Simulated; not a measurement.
# O6Cs2Te2, r2SCAN: a self-consistent calculation at fixed positions

Program: an electronic-structure code (development build), plane waves with its own PAW datasets. The cell is a known structure type with other elements put in, then strained and with its atoms displaced. It was generated, and needn't be a real material.

## Input

Lengths are in Å, energies in eV and positions fractional. Keys for the starting density, mixing and convergence are left out.

```yaml
crystal:
  lattice:
    - [4.846392, 0.019691, 0.013657]
    - [0.025259, 6.158746, 0.010226]
    - [-2.078044, 0.003201, 7.114775]
  atoms:
    - { symbol: O, position: [0.179938, 0.025161, 0.303699] }
    - { symbol: O, position: [0.846312, 0.481947, 0.65346] }
    - { symbol: O, position: [0.815762, 0.977789, 0.667807] }
    - { symbol: O, position: [0.139396, 0.498854, 0.309984] }
    - { symbol: O, position: [0.67205, 0.238777, 0.114513] }
    - { symbol: O, position: [0.343573, 0.752496, 0.89439] }
    - { symbol: Cs, position: [0.330199, 0.247127, 0.670846] }
    - { symbol: Cs, position: [0.664057, 0.742444, 0.298475] }
    - { symbol: Te, position: [0.068491, 0.250517, 0.131736] }
    - { symbol: Te, position: [0.929505, 0.760688, 0.83897] }
kpoints:
  mp_grid: { grid: [4, 3, 3], shift: [0.5, 0.0, 0.5] }
magnetization:
  spin_polarized: false
scf:
  occupations: { method: gaussian, width: 0.011 }
  lower_state_search: "off"
hamiltonian:
  pseudopotentials: { kind: paw }
  xc: r2scan
basis:
  ecutwfc: 500
```

## Result

- Free energy: -28766.0288 eV per cell, -2876.6029 eV per atom (its zero depends on the PAW datasets)
- Energy extrapolated to zero smearing: -28766.0275 eV per cell
- Valence electrons: 86
- k-points at the start of the run: 18
- Spin: not polarised

Electrons near each atom are the smooth valence density's integral over a sphere (radii in Å: O 0.95, Cs 1.40, Te 1.40). The spheres may overlap, only waves up to 11 Å⁻¹ are summed, and the values aren't ionic charges.

| Atom | Electrons |
|---|---|
| O 1 | 5.65 |
| O 2 | 5.44 |
| O 3 | 5.69 |
| O 4 | 5.54 |
| O 5 | 5.61 |
| O 6 | 5.58 |
| Cs 7 | 6.72 |
| Cs 8 | 6.72 |
| Te 9 | 14.58 |
| Te 10 | 14.45 |

Long-wave Fourier components of the smooth valence density, as its integral over the cell times exp(-iG·r), in electrons:

| h k l | d, Å | Re | Im |
|---|---|---|---|
| 0 0 1 | 7.121 | 9.98 | -0.32 |
| 0 1 0 | 6.159 | 1.07 | -0.82 |
| 0 1 1 | 4.666 | -15.4 | 0.75 |
| 1 0 0 | 4.656 | 21.8 | 0.66 |
| 0 1 -1 | 4.651 | 18.2 | -1.41 |
| 1 0 -1 | 4.513 | 15.9 | -1.94 |
| 1 1 0 | 3.730 | -10.3 | -0.87 |
| 1 -1 0 | 3.698 | 7.24 | 1.21 |
| 1 1 -1 | 3.651 | 23.0 | -2.13 |
| 1 -1 -1 | 3.629 | -17.7 | 1.46 |
| 0 0 2 | 3.560 | -20.8 | -4.56 |
| 1 0 1 | 3.479 | -5.65 | -1.35 |
| 1 0 -2 | 3.305 | -17.1 | 1.37 |
| 0 1 2 | 3.087 | -31.7 | -3.02 |

This state isn't known to be the ground state.
